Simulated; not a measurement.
# PrSb, PBE: a self-consistent calculation at fixed positions

Program: an electronic-structure code (development build), plane waves with its own PAW datasets. The cell is strained, with displaced atoms. It was generated, and needn't be a real material.

## Input

Lengths are in Å, energies in eV and positions fractional. Keys for the starting density, mixing and convergence are left out.

```yaml
crystal:
  lattice:
    - [-0.115864, 3.088158, 3.180736]
    - [3.018351, -0.004853, 3.069726]
    - [3.127269, 3.086066, -0.113772]
  atoms:
    - { symbol: Pr, position: [0.01725, 0.979668, 0.03165] }
    - { symbol: Sb, position: [0.499786, 0.483539, 0.559676] }
kpoints:
  mp_grid: { grid: [5, 5, 5], shift: [0.0, 0.5, 0.0] }
magnetization:
  spin_polarized: false
scf:
  occupations: { method: fermi_dirac }
  lower_state_search: "off"
hamiltonian:
  pseudopotentials: { kind: paw }
  xc: pbe
basis:
  ecutwfc: 420
```

## Result

- Free energy: -13420.6691 eV per cell, -6710.3346 eV per atom (its zero depends on the PAW datasets)
- Energy extrapolated to zero smearing: -13420.4321 eV per cell
- Valence electrons: 28
- k-points at the start of the run: 63
- Spin: not polarised

Electrons near each atom are the smooth valence density's integral over a sphere (radii in Å: Pr 1.40, Sb 1.40). The spheres may overlap, only waves up to 11 Å⁻¹ are summed, and the values aren't ionic charges.

| Atom | Electrons |
|---|---|
| Pr 1 | 10.42 |
| Sb 2 | 13.30 |

Long-wave Fourier components of the smooth valence density, as its integral over the cell times exp(-iG·r), in electrons:

| h k l | d, Å | Re | Im |
|---|---|---|---|
| 1 0 0 | 3.703 | -3.30 | -0.80 |
| 0 0 1 | 3.700 | -2.67 | 2.42 |
| 0 1 0 | 3.536 | -3.28 | -0.17 |
| 1 1 1 | 3.528 | -3.02 | 1.48 |
| 1 1 0 | 3.176 | 15.3 | 1.10 |
| 0 1 1 | 3.125 | 14.7 | -2.89 |
| 1 0 1 | 3.090 | 14.0 | -5.07 |
| 1 0 -1 | 2.311 | 9.91 | 2.84 |
| 0 1 -1 | 2.216 | 8.87 | 4.05 |
| 2 1 1 | 2.213 | 9.39 | -2.65 |
| 1 -1 0 | 2.200 | 9.52 | -1.40 |
| 1 1 2 | 2.195 | 8.09 | -5.05 |
| 1 2 1 | 2.152 | 9.26 | -1.21 |
| 1 1 -1 | 1.946 | -2.74 | -2.10 |

This state isn't known to be the ground state.
